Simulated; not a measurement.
# K4S4Mn2, a composed functional: a self-consistent calculation at fixed positions

Program: an electronic-structure code (development build), plane waves with its own PAW datasets. The cell is a known structure type with other elements put in, at an estimated volume. It was generated, and needn't be a real material.

## Input

Lengths are in Å, energies in eV and positions fractional. Keys for the starting density, mixing and convergence are left out.

```yaml
crystal:
  lattice:
    - [0.0, 0.0, 6.384194]
    - [7.103903, 0.0, 0.0]
    - [3.551951, 6.539338, -3.192097]
  atoms:
    - { symbol: K, position: [0.14639, 0.19291, 0.29278] }
    - { symbol: K, position: [0.85361, 0.80709, 0.70722] }
    - { symbol: K, position: [0.35361, 0.48569, 0.70722] }
    - { symbol: K, position: [0.64639, 0.51431, 0.29278] }
    - { symbol: S, position: [0.89408, 0.30419, 0.78816] }
    - { symbol: S, position: [0.10592, 0.69581, 0.21184] }
    - { symbol: S, position: [0.60592, 0.09235, 0.21184] }
    - { symbol: S, position: [0.39408, 0.90765, 0.78816] }
    - { symbol: Mn, position: [0.25, 0.0, 0.0] }
    - { symbol: Mn, position: [0.75, 0.0, 0.0] }
kpoints:
  mp_grid: { grid: [3, 3, 3], shift: [0.0, 0.0, 0.0] }
magnetization:
  spin_polarized: false
scf:
  occupations: { method: fermi_dirac }
  lower_state_search: "off"
hamiltonian:
  pseudopotentials: { kind: paw }
  xc: { exchange: r2scan, correlation: pbe }
basis:
  ecutwfc: 500
```

## Result

- Free energy: -17606.0154 eV per cell, -1760.6015 eV per atom (its zero depends on the PAW datasets)
- Energy extrapolated to zero smearing: -17605.8510 eV per cell
- Valence electrons: 90
- k-points at the start of the run: 8
- Spin: not polarised

Electrons near each atom are the smooth valence density's integral over a sphere (radii in Å: K 1.40, S 1.32, Mn 1.40). The spheres may overlap, only waves up to 11 Å⁻¹ are summed, and the values aren't ionic charges.

| Atom | Electrons |
|---|---|
| K 1 | 7.82 |
| K 2 | 7.82 |
| K 3 | 7.82 |
| K 4 | 7.82 |
| S 5 | 5.28 |
| S 6 | 5.28 |
| S 7 | 5.28 |
| S 8 | 5.28 |
| Mn 9 | 14.05 |
| Mn 10 | 14.05 |

Long-wave Fourier components of the smooth valence density, as its integral over the cell times exp(-iG·r), in electrons:

| h k l | d, Å | Re | Im |
|---|---|---|---|
| 0 0 1 | 6.539 | 24.3 | 0.00 |
| 0 1 0 | 6.242 | 22.6 | 0.00 |
| 0 1 1 | 6.242 | 22.6 | 0.00 |
| 1 1 1 | 3.842 | -5.83 | 0.00 |
| 1 1 -1 | 3.842 | 5.83 | 0.00 |
| 1 -1 0 | 3.842 | 5.83 | 0.00 |
| 1 -1 -2 | 3.842 | -5.83 | 0.00 |
| 0 1 2 | 3.716 | 32.7 | 0.00 |
| 0 1 -1 | 3.716 | 32.7 | 0.00 |
| 0 2 1 | 3.552 | 1.56 | 0.00 |
| 0 0 2 | 3.270 | -7.78 | 0.00 |
| 2 0 -1 | 3.192 | 11.7 | 0.00 |
| 0 2 0 | 3.121 | 21.3 | 0.00 |
| 0 2 2 | 3.121 | 21.3 | 0.00 |

This state isn't known to be the ground state.
